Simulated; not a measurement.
# Rb3Cl6Sc, BLYP: a self-consistent calculation at fixed positions

Program: an electronic-structure code (development build), plane waves with its own PAW datasets. The cell is strained, with displaced atoms. It was generated, and needn't be a real material.

## Input

Lengths are in Å, energies in eV and positions fractional. Keys for the starting density, mixing and convergence are left out.

```yaml
crystal:
  lattice:
    - [0.049646, 5.245703, 5.156909]
    - [5.486445, -0.173718, 5.380273]
    - [5.546662, 5.529285, -0.233935]
  atoms:
    - { symbol: Rb, position: [0.259214, 0.248863, 0.215532] }
    - { symbol: Rb, position: [0.756299, 0.783559, 0.727134] }
    - { symbol: Rb, position: [0.483369, 0.505154, 0.496046] }
    - { symbol: Cl, position: [0.281698, 0.733029, 0.760885] }
    - { symbol: Cl, position: [0.803043, 0.218527, 0.769664] }
    - { symbol: Cl, position: [0.779881, 0.21422, 0.221107] }
    - { symbol: Cl, position: [0.183108, 0.800891, 0.207804] }
    - { symbol: Cl, position: [0.782549, 0.764089, 0.225806] }
    - { symbol: Cl, position: [0.254733, 0.219838, 0.75992] }
    - { symbol: Sc, position: [0.982114, 0.983901, 0.019147] }
kpoints:
  mp_grid: { grid: [3, 3, 3], shift: [0.0, 0.0, 0.5] }
magnetization:
  spin_polarized: false
scf:
  occupations: { method: fermi_dirac }
  lower_state_search: "off"
hamiltonian:
  pseudopotentials: { kind: paw }
  xc: blyp
basis:
  ecutwfc: 420
```

## Result

- Free energy: -18507.6495 eV per cell, -1850.7649 eV per atom (its zero depends on the PAW datasets)
- Energy extrapolated to zero smearing: -18507.6495 eV per cell
- Valence electrons: 80
- k-points at the start of the run: 14
- Spin: not polarised

Electrons near each atom are the smooth valence density's integral over a sphere (radii in Å: Rb 1.40, Cl 1.28, Sc 1.40). The spheres may overlap, only waves up to 11 Å⁻¹ are summed, and the values aren't ionic charges.

| Atom | Electrons |
|---|---|
| Rb 1 | 7.41 |
| Rb 2 | 7.41 |
| Rb 3 | 7.55 |
| Cl 4 | 6.24 |
| Cl 5 | 6.26 |
| Cl 6 | 6.27 |
| Cl 7 | 6.38 |
| Cl 8 | 6.31 |
| Cl 9 | 6.24 |
| Sc 10 | 10.00 |

Long-wave Fourier components of the smooth valence density, as its integral over the cell times exp(-iG·r), in electrons:

| h k l | d, Å | Re | Im |
|---|---|---|---|
| 0 0 1 | 6.514 | 7.70 | -0.68 |
| 0 1 0 | 6.421 | 9.08 | 0.93 |
| 1 1 1 | 6.148 | 7.52 | 0.34 |
| 1 0 0 | 6.074 | 7.20 | 0.28 |
| 0 1 1 | 5.491 | 14.4 | -2.58 |
| 1 0 1 | 5.459 | 15.7 | -4.51 |
| 1 1 0 | 5.371 | 13.9 | 4.57 |
| 0 1 -1 | 4.000 | 15.2 | 0.42 |
| 1 1 2 | 3.910 | 15.7 | 1.10 |
| 1 0 -1 | 3.841 | 14.1 | 3.30 |
| 1 2 1 | 3.838 | 14.4 | -1.06 |
| 1 -1 0 | 3.833 | 16.4 | 2.37 |
| 2 1 1 | 3.677 | 15.5 | 1.45 |
| 1 0 2 | 3.387 | -1.11 | -3.15 |

This state isn't known to be the ground state.
